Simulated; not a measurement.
# Ga4, a composed functional: a self-consistent calculation at fixed positions

Program: an electronic-structure code (development build), plane waves with its own PAW datasets. The cell is disordered. It was generated, and needn't be a real material.

## Input

Lengths are in Å, energies in eV and positions fractional. Keys for the starting density, mixing and convergence are left out.

```yaml
crystal:
  lattice:
    - [4.973594, 0.202717, -0.057055]
    - [-1.034524, 3.620425, -0.605586]
    - [0.203721, 0.11663, 4.459298]
  atoms:
    - { symbol: Ga, position: [0.518916, 0.429894, 0.747197] }
    - { symbol: Ga, position: [0.998378, 0.373623, 0.973837] }
    - { symbol: Ga, position: [0.34006, 0.016096, 0.205547] }
    - { symbol: Ga, position: [0.819483, 0.958882, 0.432026] }
kpoints:
  mp_grid: { grid: [4, 5, 4], shift: [0.0, 0.0, 0.5] }
magnetization:
  spin_polarized: false
scf:
  occupations: { method: fermi_dirac }
  lower_state_search: "off"
hamiltonian:
  pseudopotentials: { kind: paw }
  xc: { exchange: b88, correlation: lda }
basis:
  ecutwfc: 420
```

## Result

- Free energy: -15308.4202 eV per cell, -3827.1051 eV per atom (its zero depends on the PAW datasets)
- Energy extrapolated to zero smearing: -15308.3982 eV per cell
- Valence electrons: 52
- k-points at the start of the run: 40
- Spin: not polarised

Electrons near each atom are the smooth valence density's integral over a sphere (radii in Å: Ga 1.40). The spheres may overlap, only waves up to 11 Å⁻¹ are summed, and the values aren't ionic charges.

| Atom | Electrons |
|---|---|
| Ga 1 | 11.97 |
| Ga 2 | 11.97 |
| Ga 3 | 11.97 |
| Ga 4 | 11.96 |

Long-wave Fourier components of the smooth valence density, as its integral over the cell times exp(-iG·r), in electrons:

| h k l | d, Å | Re | Im |
|---|---|---|---|
| 1 0 0 | 4.844 | -1.18 | 2.11 |
| 0 0 1 | 4.418 | 3.58 | -2.27 |
| 0 1 0 | 3.673 | 3.58 | -9.89 |
| 1 -1 0 | 3.313 | 3.17 | 0.47 |
| 1 0 1 | 3.267 | -0.81 | -14.7 |
| 1 0 -1 | 3.261 | 9.78 | -5.33 |
| 0 1 -1 | 3.045 | -16.8 | 13.0 |
| 1 -1 1 | 2.832 | -13.6 | 5.80 |
| 1 1 0 | 2.650 | -1.58 | -1.75 |
| 0 1 1 | 2.646 | -6.17 | -28.2 |
| 1 -1 -1 | 2.500 | -10.6 | -9.28 |
| 2 0 0 | 2.422 | 7.20 | 11.6 |
| 1 1 -1 | 2.382 | -3.84 | -25.1 |
| 2 -1 0 | 2.274 | -18.6 | 23.6 |

This state isn't known to be the ground state.
